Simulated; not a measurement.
# P2F2Cl2, r2SCAN: a self-consistent calculation at fixed positions

Program: an electronic-structure code (development build), plane waves with its own PAW datasets. The cell is a known structure type with other elements put in, at an estimated volume. It was generated, and needn't be a real material.

## Input

Lengths are in Å, energies in eV and positions fractional. Keys for the starting density, mixing and convergence are left out.

```yaml
crystal:
  lattice:
    - [3.808219, 0.0, 0.0]
    - [0.0, 3.808219, 0.0]
    - [0.0, 0.0, 6.914923]
  atoms:
    - { symbol: P, position: [0.0, 0.5, 0.195] }
    - { symbol: P, position: [0.5, 0.0, 0.805] }
    - { symbol: F, position: [0.0, 0.0, 0.0] }
    - { symbol: F, position: [0.5, 0.5, 0.0] }
    - { symbol: Cl, position: [0.0, 0.5, 0.65] }
    - { symbol: Cl, position: [0.5, 0.0, 0.35] }
kpoints:
  mp_grid: { grid: [5, 5, 3], shift: [0.0, 0.0, 0.5] }
magnetization:
  spin_polarized: false
scf:
  occupations: { method: fermi_dirac, width: 0.047 }
  lower_state_search: "off"
hamiltonian:
  pseudopotentials: { kind: paw }
  xc: r2scan
basis:
  ecutwfc: 500
```

## Result

- Free energy: -5299.6776 eV per cell, -883.2796 eV per atom (its zero depends on the PAW datasets)
- Energy extrapolated to zero smearing: -5299.6597 eV per cell
- Valence electrons: 38
- k-points at the start of the run: 12
- Spin: not polarised

Electrons near each atom are the smooth valence density's integral over a sphere (radii in Å: P 1.39, F 0.96, Cl 1.28). The spheres may overlap, only waves up to 11 Å⁻¹ are summed, and the values aren't ionic charges.

| Atom | Electrons |
|---|---|
| P 1 | 3.61 |
| P 2 | 3.61 |
| F 3 | 6.63 |
| F 4 | 6.63 |
| Cl 5 | 6.08 |
| Cl 6 | 6.08 |

Long-wave Fourier components of the smooth valence density, as its integral over the cell times exp(-iG·r), in electrons:

| h k l | d, Å | Re | Im |
|---|---|---|---|
| 0 0 1 | 6.915 | 8.76 | 0.00 |
| 0 0 2 | 3.458 | 5.89 | 0.00 |
| 0 1 1 | 3.336 | 0.00 | -2.89 |
| 0 1 -1 | 3.336 | 0.00 | 2.89 |
| 1 0 1 | 3.336 | 0.00 | 2.89 |
| 1 0 -1 | 3.336 | 0.00 | -2.89 |
| 1 1 0 | 2.693 | 2.03 | 0.00 |
| 1 -1 0 | 2.693 | 2.03 | 0.00 |
| 0 1 2 | 2.560 | 0.00 | 6.21 |
| 0 1 -2 | 2.560 | 0.00 | -6.21 |
| 1 0 2 | 2.560 | 0.00 | -6.21 |
| 1 0 -2 | 2.560 | 0.00 | 6.21 |
| 1 1 1 | 2.509 | 12.1 | 0.00 |
| 1 1 -1 | 2.509 | 12.1 | 0.00 |

This state isn't known to be the ground state.
